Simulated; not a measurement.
# Cl12PtIr3, r2SCAN: a self-consistent calculation at fixed positions

Program: an electronic-structure code (development build), plane waves with its own PAW datasets. The cell is a crystal's, with a point defect. It was generated, and needn't be a real material.

## Input

Lengths are in Å, energies in eV and positions fractional. Keys for the starting density, mixing and convergence are left out.

```yaml
crystal:
  lattice:
    - [-3.518372, 4.941335, -0.00015]
    - [3.508463, -0.007337, 10.558594]
    - [3.514426, 4.93854, -0.005448]
  atoms:
    - { symbol: Cl, position: [0.269382, 0.075993, 0.443281] }
    - { symbol: Cl, position: [0.789277, 0.079709, 0.960951] }
    - { symbol: Cl, position: [0.97884, 0.424704, 0.798539] }
    - { symbol: Cl, position: [0.454973, 0.425582, 0.2761] }
    - { symbol: Cl, position: [0.739267, 0.919425, 0.563962] }
    - { symbol: Cl, position: [0.180739, 0.920312, 0.019589] }
    - { symbol: Cl, position: [0.012747, 0.574246, 0.223278] }
    - { symbol: Cl, position: [0.550345, 0.575594, 0.729698] }
    - { symbol: Pt, position: [0.037041, 0.07843, 0.188807] }
    - { symbol: Ir, position: [0.209026, 0.408106, 0.028029] }
    - { symbol: Ir, position: [0.949794, 0.911702, 0.77341] }
    - { symbol: Ir, position: [0.798669, 0.586646, 0.948344] }
    - { symbol: Cl, position: [0.356948, 0.246703, 0.895999] }
    - { symbol: Cl, position: [0.887519, 0.245918, 0.353805] }
    - { symbol: Cl, position: [0.65977, 0.742361, 0.092775] }
    - { symbol: Cl, position: [0.106572, 0.755841, 0.655984] }
kpoints:
  mp_grid: { grid: [3, 2, 3], shift: [0.0, 0.0, 0.0] }
magnetization:
  spin_polarized: false
scf:
  occupations: { method: methfessel_paxton, width: 0.0139 }
  lower_state_search: "off"
hamiltonian:
  pseudopotentials: { kind: paw }
  xc: r2scan
total_charge: 1
basis:
  ecutwfc: 500
```

## Result

- Free energy: -61400.5750 eV per cell, -3837.5359 eV per atom (its zero depends on the PAW datasets)
- Energy extrapolated to zero smearing: -61400.5750 eV per cell
- Valence electrons: 152
- k-points at the start of the run: 10
- Spin: not polarised

Electrons near each atom are the smooth valence density's integral over a sphere (radii in Å: Cl 1.28, Pt 1.40, Ir 1.40). The spheres may overlap, only waves up to 11 Å⁻¹ are summed, and the values aren't ionic charges.

| Atom | Electrons |
|---|---|
| Cl 1 | 6.19 |
| Cl 2 | 6.19 |
| Cl 3 | 6.29 |
| Cl 4 | 6.19 |
| Cl 5 | 6.45 |
| Cl 6 | 6.26 |
| Cl 7 | 6.16 |
| Cl 8 | 6.26 |
| Pt 9 | 16.93 |
| Ir 10 | 15.88 |
| Ir 11 | 16.29 |
| Ir 12 | 16.02 |
| Cl 13 | 6.25 |
| Cl 14 | 6.17 |
| Cl 15 | 6.32 |
| Cl 16 | 6.34 |

Long-wave Fourier components of the smooth valence density, as its integral over the cell times exp(-iG·r), in electrons:

| h k l | d, Å | Re | Im |
|---|---|---|---|
| 0 1 0 | 10.561 | 1.26 | 0.12 |
| 1 0 0 | 5.532 | 41.4 | 2.10 |
| 1 -1 0 | 5.531 | 41.7 | -1.50 |
| 0 0 1 | 5.530 | 39.4 | 3.24 |
| 0 1 1 | 5.525 | -38.6 | -2.96 |
| 0 2 0 | 5.281 | 29.5 | 0.00 |
| 1 0 1 | 4.940 | -0.16 | -0.40 |
| 1 -1 1 | 4.477 | 27.0 | 1.11 |
| 1 1 1 | 4.473 | -30.2 | -3.84 |
| 0 1 -1 | 4.447 | 3.85 | -0.87 |
| 1 1 0 | 4.446 | -1.36 | 1.45 |
| 1 -2 0 | 4.444 | -2.28 | -0.36 |
| 0 2 1 | 4.439 | -5.56 | -2.77 |
| 1 -2 1 | 3.610 | -0.88 | 0.33 |

This state isn't known to be the ground state.
